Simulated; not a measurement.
# LuAg3, a composed functional: a self-consistent calculation at fixed positions

Program: an electronic-structure code (development build), plane waves with its own PAW datasets. The cell is a known structure type with other elements put in, at an estimated volume. It was generated, and needn't be a real material.

## Input

Lengths are in Å, energies in eV and positions fractional. Keys for the starting density, mixing and convergence are left out.

```yaml
crystal:
  lattice:
    - [4.246407, 0.0, 0.0]
    - [0.0, 4.246407, 0.0]
    - [0.0, 0.0, 4.246407]
  atoms:
    - { symbol: Lu, position: [0.0, 0.0, 0.0] }
    - { symbol: Ag, position: [0.0, 0.5, 0.5] }
    - { symbol: Ag, position: [0.5, 0.0, 0.5] }
    - { symbol: Ag, position: [0.5, 0.5, 0.0] }
kpoints:
  mp_grid: { grid: [3, 3, 3], shift: [0, 0, 0] }
magnetization:
  spin_polarized: false
scf:
  occupations: { method: cold, width: 0.2121 }
hamiltonian:
  pseudopotentials: { kind: paw }
  xc: { preset: r2scan0, exx: 0.288 }
basis:
  ecutwfc: 500
```

## Result

The hybrid ran on the mesh above. Its free energy and density were then corrected to a 4×4×4 mesh, by adding the change that an r2SCAN run showed between the two meshes.

- Free energy: -37548.5037 eV per cell, -9387.1259 eV per atom (its zero depends on the PAW datasets)
- Valence electrons: 82
- k-points at the start of the run: 4
- Spin: not polarised

Electrons near each atom are the smooth valence density's integral over a sphere (radii in Å: Lu 1.40, Ag 1.40). The spheres may overlap, only waves up to 11 Å⁻¹ are summed, and the values aren't ionic charges.

| Atom | Electrons |
|---|---|
| Lu 1 | 22.76 |
| Ag 2 | 18.17 |
| Ag 3 | 18.17 |
| Ag 4 | 18.17 |

Long-wave Fourier components of the smooth valence density, as its integral over the cell times exp(-iG·r), in electrons:

| h k l | d, Å | Re | Im |
|---|---|---|---|
| 0 0 1 | 4.246 | 4.73 | 0.00 |
| 0 1 0 | 4.246 | 4.73 | 0.00 |
| 1 0 0 | 4.246 | 4.73 | 0.00 |
| 0 1 1 | 3.003 | 4.45 | 0.00 |
| 0 1 -1 | 3.003 | 4.45 | 0.00 |
| 1 0 1 | 3.003 | 4.45 | 0.00 |
| 1 0 -1 | 3.003 | 4.45 | 0.00 |
| 1 1 0 | 3.003 | 4.45 | 0.00 |
| 1 -1 0 | 3.003 | 4.45 | 0.00 |
| 1 1 1 | 2.452 | 46.8 | 0.00 |
| 1 1 -1 | 2.452 | 46.8 | 0.00 |
| 1 -1 1 | 2.452 | 46.8 | 0.00 |
| 1 -1 -1 | 2.452 | 46.8 | 0.00 |
| 0 0 2 | 2.123 | 40.5 | 0.00 |

This state isn't known to be the ground state.
